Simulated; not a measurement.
# Cu2Te2Co2, PBE: a self-consistent calculation at fixed positions

Program: an electronic-structure code (development build), plane waves with its own PAW datasets. The cell is a known structure type with other elements put in, then strained and with its atoms displaced. It was generated, and needn't be a real material.

## Input

Lengths are in Å, energies in eV and positions fractional. Keys for the starting density, mixing and convergence are left out.

```yaml
crystal:
  lattice:
    - [5.275502, -0.093548, 0.045777]
    - [-0.090136, 4.934489, -0.165181]
    - [0.077207, -0.289139, 8.418352]
  atoms:
    - { symbol: Cu, position: [0.951402, 0.042538, 0.555827] }
    - { symbol: Cu, position: [0.511934, 0.517311, 0.452934] }
    - { symbol: Te, position: [0.038086, 0.005142, 0.012595] }
    - { symbol: Te, position: [0.500405, 0.470042, 0.977302] }
    - { symbol: Co, position: [0.008833, 0.525166, 0.252508] }
    - { symbol: Co, position: [0.502576, 0.014755, 0.716382] }
kpoints:
  mp_grid: { grid: [4, 4, 2], shift: [0.0, 0.0, 0.0] }
magnetization:
  spin_polarized: false
scf:
  occupations: { method: fermi_dirac, width: 0.0196 }
  lower_state_search: "off"
hamiltonian:
  pseudopotentials: { kind: paw }
  xc: pbe
basis:
  ecutwfc: 420
```

## Result

- Free energy: -37451.2740 eV per cell, -6241.8790 eV per atom (its zero depends on the PAW datasets)
- Energy extrapolated to zero smearing: -37451.2625 eV per cell
- Valence electrons: 104
- k-points at the start of the run: 20
- Spin: not polarised

Electrons near each atom are the smooth valence density's integral over a sphere (radii in Å: Cu 1.40, Te 1.40, Co 1.39). The spheres may overlap, only waves up to 11 Å⁻¹ are summed, and the values aren't ionic charges.

| Atom | Electrons |
|---|---|
| Cu 1 | 17.90 |
| Cu 2 | 17.88 |
| Te 3 | 13.81 |
| Te 4 | 13.80 |
| Co 5 | 15.76 |
| Co 6 | 15.82 |

Long-wave Fourier components of the smooth valence density, as its integral over the cell times exp(-iG·r), in electrons:

| h k l | d, Å | Re | Im |
|---|---|---|---|
| 0 0 1 | 8.403 | -9.01 | 1.53 |
| 1 0 0 | 5.272 | -1.16 | 2.86 |
| 0 1 0 | 4.924 | -0.14 | -4.47 |
| 1 0 1 | 4.499 | 0.90 | -30.0 |
| 1 0 -1 | 4.434 | 6.20 | 12.3 |
| 0 1 -1 | 4.379 | -7.70 | -36.0 |
| 0 0 2 | 4.202 | 21.6 | -5.46 |
| 0 1 1 | 4.129 | 4.07 | 35.5 |
| 1 -1 0 | 3.663 | 22.9 | 2.32 |
| 1 1 0 | 3.537 | 24.8 | 1.27 |
| 1 -1 1 | 3.436 | -6.55 | -11.3 |
| 1 0 2 | 3.312 | -0.57 | -13.8 |
| 0 1 -2 | 3.308 | 3.71 | 23.2 |
| 1 1 -1 | 3.305 | -5.79 | -0.71 |

This state isn't known to be the ground state.
